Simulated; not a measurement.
# Fe5V, HSE06: a self-consistent calculation at fixed positions

Program: an electronic-structure code (development build), plane waves with its own PAW datasets. The cell is a known structure type with other elements put in, at an estimated volume. It was generated, and needn't be a real material.

## Input

Lengths are in Å, energies in eV and positions fractional. Keys for the starting density, mixing and convergence are left out.

```yaml
crystal:
  lattice:
    - [2.32058822, 4.01937239, 0.0]
    - [-2.32058822, 4.01937239, 0.0]
    - [0.0, 0.0, 3.88343314]
  atoms:
    - { symbol: Fe, position: [0.3333, 0.3334, 0.0], spin: 4.0 }
    - { symbol: Fe, position: [0.6666, 0.6667, 0.0], spin: 4.0 }
    - { symbol: Fe, position: [0.5, 0.5, 0.5], spin: 4.0 }
    - { symbol: Fe, position: [0.5, 0.0, 0.5], spin: 4.0 }
    - { symbol: Fe, position: [0.0, 0.5, 0.5], spin: 4.0 }
    - { symbol: V, position: [0.0, 0.0, 0.0], spin: 2.0 }
kpoints:
  mp_grid: { grid: [5, 5, 5], shift: [0, 0, 0] }
magnetization:
  spin_polarized: true
scf:
  occupations: { method: fermi_dirac, width: 0.1495 }
hamiltonian:
  pseudopotentials: { kind: paw }
  xc: hse06
basis:
  ecutwfc: 420
```

## Result

- Free energy: -25304.1501 eV per cell, -4217.3584 eV per atom (its zero depends on the PAW datasets)
- Energy extrapolated to zero smearing: -25304.0691 eV per cell
- Valence electrons: 93
- k-points at the start of the run: 27
- Spin: collinear
- Total spin moment of the cell: about 10.4 μB

Electrons near each atom are the smooth valence density's integral over a sphere (radii in Å: Fe 1.40, V 1.40). The spheres may overlap, only waves up to 11 Å⁻¹ are summed, and the values aren't ionic charges. The spin moments are the program's own, from other spheres that don't overlap.

| Atom | Electrons | Spin moment, μB |
|---|---|---|
| Fe 1 | 16.25 | 2.91 |
| Fe 2 | 16.25 | 2.91 |
| Fe 3 | 16.37 | 2.76 |
| Fe 4 | 16.37 | 2.76 |
| Fe 5 | 16.37 | 2.76 |
| V 6 | 12.00 | -2.52 |

Long-wave Fourier components of the smooth valence density, as its integral over the cell times exp(-iG·r), in electrons:

| h k l | d, Å | Re | Im |
|---|---|---|---|
| 1 0 0 | 4.019 | -16.3 | 0.00 |
| 0 1 0 | 4.019 | -16.3 | 0.00 |
| 1 1 0 | 4.019 | -16.3 | 0.00 |
| 0 0 1 | 3.883 | -3.30 | 0.00 |
| 0 1 1 | 2.793 | 7.91 | 0.00 |
| 0 1 -1 | 2.793 | 7.91 | 0.00 |
| 1 0 1 | 2.793 | 7.91 | 0.00 |
| 1 0 -1 | 2.793 | 7.91 | 0.00 |
| 1 1 1 | 2.793 | 7.92 | 0.00 |
| 1 1 -1 | 2.793 | 7.92 | 0.00 |
| 1 -1 0 | 2.321 | 16.3 | 0.01 |
| 2 1 0 | 2.321 | 16.3 | 0.01 |
| 1 2 0 | 2.321 | 16.3 | -0.01 |
| 2 0 0 | 2.010 | 22.6 | -0.01 |

This state isn't known to be the ground state.
